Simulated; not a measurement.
# Mg2Co4O8, a composed functional: a self-consistent calculation at fixed positions

Program: an electronic-structure code (development build), plane waves with its own PAW datasets. The cell is a known structure type with other elements put in, at an estimated volume. It was generated, and needn't be a real material.

## Input

Lengths are in Å, energies in eV and positions fractional. Keys for the starting density, mixing and convergence are left out.

```yaml
crystal:
  lattice:
    - [0.0, 3.87996582, 3.87996582]
    - [3.87996582, 0.0, 3.87996582]
    - [3.87996582, 3.87996582, 0.0]
  atoms:
    - { symbol: Mg, position: [0.0, 0.0, 0.0] }
    - { symbol: Mg, position: [0.25, 0.25, 0.25] }
    - { symbol: Co, position: [0.625, 0.625, 0.625] }
    - { symbol: Co, position: [0.125, 0.625, 0.625] }
    - { symbol: Co, position: [0.625, 0.625, 0.125] }
    - { symbol: Co, position: [0.625, 0.125, 0.625] }
    - { symbol: O, position: [0.375, 0.375, 0.375] }
    - { symbol: O, position: [0.375, 0.875, 0.875] }
    - { symbol: O, position: [0.375, 0.375, 0.875] }
    - { symbol: O, position: [0.875, 0.375, 0.875] }
    - { symbol: O, position: [0.875, 0.375, 0.375] }
    - { symbol: O, position: [0.875, 0.875, 0.875] }
    - { symbol: O, position: [0.375, 0.875, 0.375] }
    - { symbol: O, position: [0.875, 0.875, 0.375] }
kpoints:
  mp_grid: { grid: [4, 4, 4], shift: [0.0, 0.0, 0.0] }
magnetization:
  spin_polarized: false
scf:
  occupations: { method: fermi_dirac }
  lower_state_search: "off"
hamiltonian:
  pseudopotentials: { kind: paw }
  xc:
    exchange: { pbe: { weight: 1.0, kappa: 0.779, mu: 0.1861 } }
    correlation: lda
basis:
  ecutwfc: 420
```

## Result

- Free energy: -29007.9835 eV per cell, -2071.9988 eV per atom (its zero depends on the PAW datasets)
- Energy extrapolated to zero smearing: -29007.9793 eV per cell
- Valence electrons: 136
- k-points at the start of the run: 8
- Spin: not polarised

Electrons near each atom are the smooth valence density's integral over a sphere (radii in Å: Mg 1.40, Co 1.39, O 0.95). The spheres may overlap, only waves up to 11 Å⁻¹ are summed, and the values aren't ionic charges.

| Atom | Electrons |
|---|---|
| Mg 1 | 12.80 |
| Mg 2 | 12.80 |
| Co 3 | 17.77 |
| Co 4 | 17.77 |
| Co 5 | 17.77 |
| Co 6 | 17.77 |
| O 7 | 5.85 |
| O 8 | 5.85 |
| O 9 | 5.85 |
| O 10 | 5.85 |
| O 11 | 5.85 |
| O 12 | 5.85 |
| O 13 | 5.85 |
| O 14 | 5.85 |

Long-wave Fourier components of the smooth valence density, as its integral over the cell times exp(-iG·r), in electrons:

| h k l | d, Å | Re | Im |
|---|---|---|---|
| 0 0 1 | 4.480 | -12.2 | 12.2 |
| 0 1 0 | 4.480 | -12.2 | 12.2 |
| 1 0 0 | 4.480 | -12.2 | 12.2 |
| 1 1 1 | 4.480 | -12.2 | -12.2 |
| 1 2 1 | 2.744 | 13.8 | 0.00 |
| 2 1 1 | 2.744 | 13.8 | 0.00 |
| 0 1 -1 | 2.744 | 13.8 | 0.00 |
| 1 0 -1 | 2.744 | 13.8 | 0.00 |
| 1 1 2 | 2.744 | 13.8 | 0.00 |
| 1 -1 0 | 2.744 | 13.8 | 0.00 |
| 0 1 2 | 2.340 | 21.7 | 21.7 |
| 0 2 1 | 2.340 | 21.7 | 21.7 |
| 1 0 2 | 2.340 | 21.7 | 21.7 |
| 1 1 -1 | 2.340 | 21.7 | -21.7 |

This state isn't known to be the ground state.
